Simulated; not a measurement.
# Cu4La4S4O4, PBE +U: a self-consistent calculation at fixed positions

Program: an electronic-structure code (development build), plane waves with its own PAW datasets. The cell is a known structure type with other elements put in, at an estimated volume. It was generated, and needn't be a real material.

## Input

Lengths are in Å, energies in eV and positions fractional. Keys for the starting density, mixing and convergence are left out.

```yaml
crystal:
  lattice:
    - [3.97376078, 0.0, 0.0]
    - [0.0, 3.97376078, 0.0]
    - [0.0, 0.0, 17.19111566]
  atoms:
    - { symbol: Cu, position: [0.25, 0.75, 0.25] }
    - { symbol: Cu, position: [0.25, 0.75, 0.75] }
    - { symbol: Cu, position: [0.75, 0.25, 0.25] }
    - { symbol: Cu, position: [0.75, 0.25, 0.75] }
    - { symbol: La, position: [0.25, 0.25, 0.0699] }
    - { symbol: La, position: [0.25, 0.25, 0.5699] }
    - { symbol: La, position: [0.75, 0.75, 0.4301] }
    - { symbol: La, position: [0.75, 0.75, 0.9301] }
    - { symbol: S, position: [0.25, 0.25, 0.3349] }
    - { symbol: S, position: [0.25, 0.25, 0.8349] }
    - { symbol: S, position: [0.75, 0.75, 0.1651] }
    - { symbol: S, position: [0.75, 0.75, 0.6651] }
    - { symbol: O, position: [0.25, 0.75, 0.0] }
    - { symbol: O, position: [0.25, 0.75, 0.5] }
    - { symbol: O, position: [0.75, 0.25, 0.0] }
    - { symbol: O, position: [0.75, 0.25, 0.5] }
kpoints:
  mp_grid: { grid: [5, 5, 1], shift: [0.5, 0.5, 0.5] }
magnetization:
  spin_polarized: true
scf:
  occupations: { method: fermi_dirac }
hamiltonian:
  pseudopotentials: { kind: paw }
  xc: pbe
  hubbard:
    projectors: all-electron-ortho-atomic
    sites: [{ species: Cu, l: d, u_eff: 6.71 }]
basis:
  ecutwfc: 420
```

## Result

- Free energy: -57399.7499 eV per cell, -3587.4844 eV per atom (its zero depends on the PAW datasets)
- Energy extrapolated to zero smearing: -57399.7499 eV per cell
- Valence electrons: 168
- k-points at the start of the run: 6
- Spin: collinear, with every site's spin moment under 0.01 μB

Electrons near each atom are the smooth valence density's integral over a sphere (radii in Å: Cu 1.40, La 1.40, S 1.32, O 0.95). The spheres may overlap, only waves up to 11 Å⁻¹ are summed, and the values aren't ionic charges.

| Atom | Electrons |
|---|---|
| Cu 1 | 18.51 |
| Cu 2 | 18.51 |
| Cu 3 | 18.51 |
| Cu 4 | 18.51 |
| La 5 | 8.36 |
| La 6 | 8.36 |
| La 7 | 8.36 |
| La 8 | 8.36 |
| S 9 | 5.40 |
| S 10 | 5.40 |
| S 11 | 5.40 |
| S 12 | 5.40 |
| O 13 | 5.76 |
| O 14 | 5.76 |
| O 15 | 5.76 |
| O 16 | 5.76 |

Long-wave Fourier components of the smooth valence density, as its integral over the cell times exp(-iG·r), in electrons:

| h k l | d, Å | Re | Im |
|---|---|---|---|
| 0 0 2 | 8.596 | -36.1 | 0.00 |
| 0 0 4 | 4.298 | 74.0 | 0.00 |
| 0 1 2 | 3.607 | -4.14 | 0.00 |
| 0 1 -2 | 3.607 | 4.14 | 0.00 |
| 1 0 2 | 3.607 | -4.14 | 0.00 |
| 1 0 -2 | 3.607 | 4.14 | 0.00 |
| 0 1 4 | 2.918 | -23.7 | 0.00 |
| 0 1 -4 | 2.918 | 23.7 | 0.00 |
| 1 0 4 | 2.918 | -23.7 | 0.00 |
| 1 0 -4 | 2.918 | 23.7 | 0.00 |
| 0 0 6 | 2.865 | -43.1 | 0.00 |
| 1 1 0 | 2.810 | 50.5 | 0.00 |
| 1 -1 0 | 2.810 | -50.5 | 0.00 |
| 1 1 2 | 2.671 | -42.9 | 0.00 |

This state isn't known to be the ground state.
